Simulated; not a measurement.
# OsO3Tl, LDA +U with spin-orbit coupling: a self-consistent calculation at fixed positions

Program: an electronic-structure code (development build), plane waves with its own PAW datasets. The cell is a known structure type with other elements put in, at an estimated volume. It was generated, and needn't be a real material.

## Input

Lengths are in Å, energies in eV and positions fractional. Keys for the starting density, mixing and convergence are left out.

```yaml
crystal:
  lattice:
    - [3.83200626, 0.0, 0.0]
    - [0.0, 3.83200626, 0.0]
    - [0.0, 0.0, 3.83200626]
  atoms:
    - { symbol: Os, position: [0.0, 0.0, 0.0] }
    - { symbol: O, position: [0.5, 0.0, 0.0] }
    - { symbol: O, position: [0.0, 0.5, 0.0] }
    - { symbol: O, position: [0.0, 0.0, 0.5] }
    - { symbol: Tl, position: [0.5, 0.5, 0.5] }
kpoints:
  mp_grid: { grid: [5, 5, 5], shift: [0.5, 0.5, 0.5] }
magnetization:
  noncollinear: true
  spin_orbit: true
scf:
  occupations: { method: fermi_dirac }
hamiltonian:
  pseudopotentials: { kind: paw_fr }
  xc: lda
  hubbard:
    projectors: all-electron-ortho-atomic
    sites: [{ species: Os, l: d, u_eff: 2.25 }]
basis:
  ecutwfc: 420
```

## Result

- Free energy: -23987.2985 eV per cell, -4797.4597 eV per atom (its zero depends on the PAW datasets)
- Energy extrapolated to zero smearing: -23987.2607 eV per cell
- Valence electrons: 47
- k-points at the start of the run: 10
- Spin: spinor wavefunctions, with every site's spin moment under 0.01 μB

Electrons near each atom are the smooth valence density's integral over a sphere (radii in Å: Os 1.40, O 0.95, Tl 1.40). The spheres may overlap, only waves up to 11 Å⁻¹ are summed, and the values aren't ionic charges.

| Atom | Electrons |
|---|---|
| Os 1 | 15.96 |
| O 2 | 5.77 |
| O 3 | 5.77 |
| O 4 | 5.77 |
| Tl 5 | 11.30 |

Eigenvalues of the Hubbard occupation matrices (spin and orbital together):

- Os 1 5d: 0.39 0.39 0.39 0.39 0.60 0.60 0.81 0.81 0.81 0.81

Long-wave Fourier components of the smooth valence density, as its integral over the cell times exp(-iG·r), in electrons:

| h k l | d, Å | Re | Im |
|---|---|---|---|
| 0 0 1 | 3.832 | 7.25 | 0.00 |
| 0 1 0 | 3.832 | 7.25 | 0.00 |
| 1 0 0 | 3.832 | 7.25 | 0.00 |
| 0 1 1 | 2.710 | 10.0 | 0.00 |
| 0 1 -1 | 2.710 | 10.0 | 0.00 |
| 1 0 1 | 2.710 | 10.0 | 0.00 |
| 1 0 -1 | 2.710 | 10.0 | 0.00 |
| 1 1 0 | 2.710 | 10.0 | 0.00 |
| 1 -1 0 | 2.710 | 10.0 | 0.00 |
| 1 1 1 | 2.212 | -8.68 | 0.00 |
| 1 1 -1 | 2.212 | -8.68 | 0.00 |
| 1 -1 1 | 2.212 | -8.68 | 0.00 |
| 1 -1 -1 | 2.212 | -8.68 | 0.00 |
| 0 0 2 | 1.916 | 16.6 | 0.00 |

This state isn't known to be the ground state.
